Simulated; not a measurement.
# Be2Zn4O4, PBE: a self-consistent calculation at fixed positions

Program: an electronic-structure code (development build), plane waves with its own PAW datasets. The cell is a stack of two films. It was generated, and needn't be a real material.

## Input

Lengths are in Å, energies in eV and positions fractional. Keys for the starting density, mixing and convergence are left out.

```yaml
crystal:
  lattice:
    - [4.581269, -0.042436, -0.010134]
    - [-0.326838, 2.647114, -0.004839]
    - [-0.019475, -0.018343, 8.771996]
  atoms:
    - { symbol: Be, position: [0.646353, 0.52039, 0.052754] }
    - { symbol: Be, position: [0.108652, 0.22955, 0.073584] }
    - { symbol: Zn, position: [0.949301, 0.166499, 0.309012] }
    - { symbol: Zn, position: [0.941106, 0.647378, 0.711182] }
    - { symbol: Zn, position: [0.438247, 0.623226, 0.437532] }
    - { symbol: Zn, position: [0.429454, 0.148367, 0.856813] }
    - { symbol: O, position: [0.321171, 0.129341, 0.320382] }
    - { symbol: O, position: [0.289977, 0.624319, 0.706809] }
    - { symbol: O, position: [0.815785, 0.598079, 0.442015] }
    - { symbol: O, position: [0.822621, 0.148971, 0.834026] }
kpoints:
  mp_grid: { grid: [4, 7, 2], shift: [0.0, 0.5, 0.5] }
magnetization:
  spin_polarized: false
scf:
  occupations: { method: gaussian, width: 0.0118 }
  lower_state_search: "off"
hamiltonian:
  pseudopotentials: { kind: paw }
  xc: pbe
basis:
  ecutwfc: 420
```

## Result

- Free energy: -15722.8793 eV per cell, -1572.2879 eV per atom (its zero depends on the PAW datasets)
- Energy extrapolated to zero smearing: -15722.8793 eV per cell
- Valence electrons: 76
- k-points at the start of the run: 28
- Spin: not polarised

Electrons near each atom are the smooth valence density's integral over a sphere (radii in Å: Be 1.31, Zn 1.40, O 0.95). The spheres may overlap, only waves up to 11 Å⁻¹ are summed, and the values aren't ionic charges.

| Atom | Electrons |
|---|---|
| Be 1 | 1.59 |
| Be 2 | 1.62 |
| Zn 3 | 12.80 |
| Zn 4 | 13.38 |
| Zn 5 | 13.09 |
| Zn 6 | 12.26 |
| O 7 | 5.92 |
| O 8 | 5.87 |
| O 9 | 5.83 |
| O 10 | 5.83 |

Long-wave Fourier components of the smooth valence density, as its integral over the cell times exp(-iG·r), in electrons:

| h k l | d, Å | Re | Im |
|---|---|---|---|
| 0 0 1 | 8.772 | -13.7 | 6.97 |
| 1 0 0 | 4.542 | 1.58 | -1.50 |
| 0 0 2 | 4.386 | -16.3 | 26.6 |
| 1 0 -1 | 4.041 | -1.67 | 1.64 |
| 1 0 1 | 4.025 | -2.41 | -1.16 |
| 1 0 -2 | 3.163 | -14.5 | 11.2 |
| 1 0 2 | 3.147 | -14.4 | -8.09 |
| 0 0 3 | 2.924 | 3.76 | -13.3 |
| 0 1 0 | 2.644 | -3.01 | -2.66 |
| 0 1 -1 | 2.534 | 18.3 | -7.02 |
| 0 1 1 | 2.529 | 4.09 | -15.7 |
| 1 0 -3 | 2.464 | 13.5 | -3.71 |
| 1 0 3 | 2.453 | 15.9 | -3.27 |
| 1 -1 0 | 2.428 | -0.35 | -1.01 |

This state isn't known to be the ground state.
